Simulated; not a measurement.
# Gd3NIn, r2SCAN +U: a self-consistent calculation at fixed positions

Program: an electronic-structure code (development build), plane waves with its own PAW datasets. The cell matches entry 1533897 of the Crystallography Open Database, at 1.027 times its volume per atom.

## Input

Lengths are in Å, energies in eV and positions fractional. Keys for the starting density, mixing and convergence are left out.

```yaml
crystal:
  lattice:
    - [4.90602644, 0.0, 0.0]
    - [0.0, 4.90602644, 0.0]
    - [0.0, 0.0, 4.90602644]
  atoms:
    - { symbol: Gd, position: [0.5, 0.5, 0.0] }
    - { symbol: Gd, position: [0.0, 0.5, 0.5] }
    - { symbol: Gd, position: [0.5, 0.0, 0.5] }
    - { symbol: "N", position: [0.5, 0.5, 0.5] }
    - { symbol: In, position: [0.0, 0.0, 0.0] }
kpoints:
  mp_grid: { grid: [4, 4, 4], shift: [0.5, 0.5, 0.5] }
magnetization:
  spin_polarized: true
scf:
  occupations: { method: cold, width: 0.2502 }
hamiltonian:
  pseudopotentials: { kind: paw }
  xc: r2scan
  hubbard: { projectors: atomic, sites: [{ species: Gd, l: f, u_eff: 3.8 }] }
basis:
  ecutwfc: 500
```

## Result

- Free energy: -34040.3937 eV per cell, -6808.0787 eV per atom (its zero depends on the PAW datasets)
- Energy extrapolated to zero smearing: -34040.3985 eV per cell
- Valence electrons: 72
- k-points at the start of the run: 4
- Spin: collinear
- Total spin moment of the cell: about 22.0 μB

Electrons near each atom are the smooth valence density's integral over a sphere (radii in Å: Gd 1.40, N 1.02, In 1.40). The spheres may overlap, only waves up to 11 Å⁻¹ are summed, and the values aren't ionic charges. The spin moments are the program's own, from other spheres that don't overlap.

| Atom | Electrons | Spin moment, μB |
|---|---|---|
| Gd 1 | 15.73 | 7.05 |
| Gd 2 | 15.73 | 7.05 |
| Gd 3 | 15.73 | 7.05 |
| N 4 | 4.88 | -0.21 |
| In 5 | 11.53 | -0.21 |

Long-wave Fourier components of the smooth valence density, as its integral over the cell times exp(-iG·r), in electrons:

| h k l | d, Å | Re | Im |
|---|---|---|---|
| 0 0 1 | 4.906 | -8.09 | 0.00 |
| 0 1 0 | 4.906 | -8.09 | 0.00 |
| 1 0 0 | 4.906 | -8.09 | 0.00 |
| 0 1 1 | 3.469 | 0.83 | 0.00 |
| 0 1 -1 | 3.469 | 0.83 | 0.00 |
| 1 0 1 | 3.469 | 0.83 | 0.00 |
| 1 0 -1 | 3.469 | 0.83 | 0.00 |
| 1 1 0 | 3.469 | 0.83 | 0.00 |
| 1 -1 0 | 3.469 | 0.83 | 0.00 |
| 1 1 1 | 2.833 | 33.3 | 0.00 |
| 1 1 -1 | 2.833 | 33.3 | 0.00 |
| 1 -1 1 | 2.833 | 33.3 | 0.00 |
| 1 -1 -1 | 2.833 | 33.3 | 0.00 |
| 0 0 2 | 2.453 | 34.6 | 0.00 |

This state isn't known to be the ground state.
